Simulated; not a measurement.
# Pd12Hf4, r2SCAN +U: a self-consistent calculation at fixed positions

Program: an electronic-structure code (development build), plane waves with its own PAW datasets. The cell matches entry 1523506 of the Crystallography Open Database, at 0.981 times its volume per atom.

## Input

Lengths are in Å, energies in eV and positions fractional. Keys for the starting density, mixing and convergence are left out.

```yaml
crystal:
  lattice:
    - [5.55838039, 0.0, 0.0]
    - [-2.7791902, 4.8136965, 0.0]
    - [0.0, 0.0, 9.13183782]
  atoms:
    - { symbol: Pd, position: [0.5, 0.0, 0.0] }
    - { symbol: Pd, position: [0.5, 0.5, 0.5] }
    - { symbol: Pd, position: [0.0, 0.5, 0.0] }
    - { symbol: Pd, position: [0.5, 0.0, 0.5] }
    - { symbol: Pd, position: [0.5, 0.5, 0.0] }
    - { symbol: Pd, position: [0.0, 0.5, 0.5] }
    - { symbol: Pd, position: [0.833, 0.666, 0.25] }
    - { symbol: Pd, position: [0.167, 0.833, 0.75] }
    - { symbol: Pd, position: [0.334, 0.167, 0.25] }
    - { symbol: Pd, position: [0.167, 0.334, 0.75] }
    - { symbol: Pd, position: [0.833, 0.167, 0.25] }
    - { symbol: Pd, position: [0.666, 0.833, 0.75] }
    - { symbol: Hf, position: [0.3333, 0.6667, 0.25] }
    - { symbol: Hf, position: [0.6666, 0.3333, 0.75] }
    - { symbol: Hf, position: [0.0, 0.0, 0.0] }
    - { symbol: Hf, position: [0.0, 0.0, 0.5] }
kpoints:
  mp_grid: { grid: [4, 4, 2], shift: [0.0, 0.0, 0.5] }
magnetization:
  spin_polarized: false
scf:
  occupations: { method: fermi_dirac }
  lower_state_search: "off"
hamiltonian:
  pseudopotentials: { kind: paw }
  xc: r2scan
  hubbard:
    projectors: all-electron-ortho-atomic
    sites: [{ species: Pd, l: d, u_eff: 0.74 }]
basis:
  ecutwfc: 500
```

## Result

- Free energy: -146772.6004 eV per cell, -9173.2875 eV per atom (its zero depends on the PAW datasets)
- Energy extrapolated to zero smearing: -146772.5638 eV per cell
- Valence electrons: 320
- k-points at the start of the run: 7
- Spin: not polarised

Electrons near each atom are the smooth valence density's integral over a sphere (radii in Å: Pd 1.40, Hf 1.40). The spheres may overlap, only waves up to 11 Å⁻¹ are summed, and the values aren't ionic charges.

| Atom | Electrons |
|---|---|
| Pd 1 | 17.59 |
| Pd 2 | 17.59 |
| Pd 3 | 17.59 |
| Pd 4 | 17.59 |
| Pd 5 | 17.59 |
| Pd 6 | 17.59 |
| Pd 7 | 17.59 |
| Pd 8 | 17.59 |
| Pd 9 | 17.59 |
| Pd 10 | 17.59 |
| Pd 11 | 17.59 |
| Pd 12 | 17.59 |
| Hf 13 | 24.02 |
| Hf 14 | 24.02 |
| Hf 15 | 24.02 |
| Hf 16 | 24.02 |

Eigenvalues of the Hubbard occupation matrices (for one spin):

- Pd 1 4d: 0.93 0.93 0.94 0.94 0.96
- Pd 2 4d: 0.93 0.93 0.94 0.94 0.96
- Pd 3 4d: 0.93 0.93 0.94 0.94 0.96
- Pd 4 4d: 0.93 0.93 0.94 0.94 0.96
- Pd 5 4d: 0.93 0.93 0.94 0.94 0.96
- Pd 6 4d: 0.93 0.93 0.94 0.94 0.96
- Pd 7 4d: 0.93 0.93 0.93 0.94 0.95
- Pd 8 4d: 0.93 0.93 0.93 0.94 0.95
- Pd 9 4d: 0.93 0.93 0.93 0.94 0.95
- Pd 10 4d: 0.93 0.93 0.93 0.94 0.95
- Pd 11 4d: 0.93 0.93 0.93 0.94 0.95
- Pd 12 4d: 0.93 0.93 0.93 0.94 0.95

Long-wave Fourier components of the smooth valence density, as its integral over the cell times exp(-iG·r), in electrons:

| h k l | d, Å | Re | Im |
|---|---|---|---|
| 1 0 0 | 4.814 | 6.48 | -0.01 |
| 1 -1 0 | 4.814 | 6.48 | -0.01 |
| 0 1 0 | 4.814 | 6.49 | 0.00 |
| 1 0 1 | 4.258 | -10.9 | -0.01 |
| 1 0 -1 | 4.258 | 10.9 | 0.01 |
| 1 -1 1 | 4.258 | 10.9 | 0.01 |
| 1 -1 -1 | 4.258 | -10.9 | -0.01 |
| 0 1 1 | 4.258 | 10.9 | 0.00 |
| 0 1 -1 | 4.258 | -10.9 | 0.00 |
| 1 0 2 | 3.313 | 17.7 | 0.01 |
| 1 0 -2 | 3.313 | 17.7 | 0.01 |
| 1 -1 2 | 3.313 | 17.7 | 0.01 |
| 1 -1 -2 | 3.313 | 17.7 | 0.01 |
| 0 1 2 | 3.313 | 17.7 | 0.00 |

This state isn't known to be the ground state.
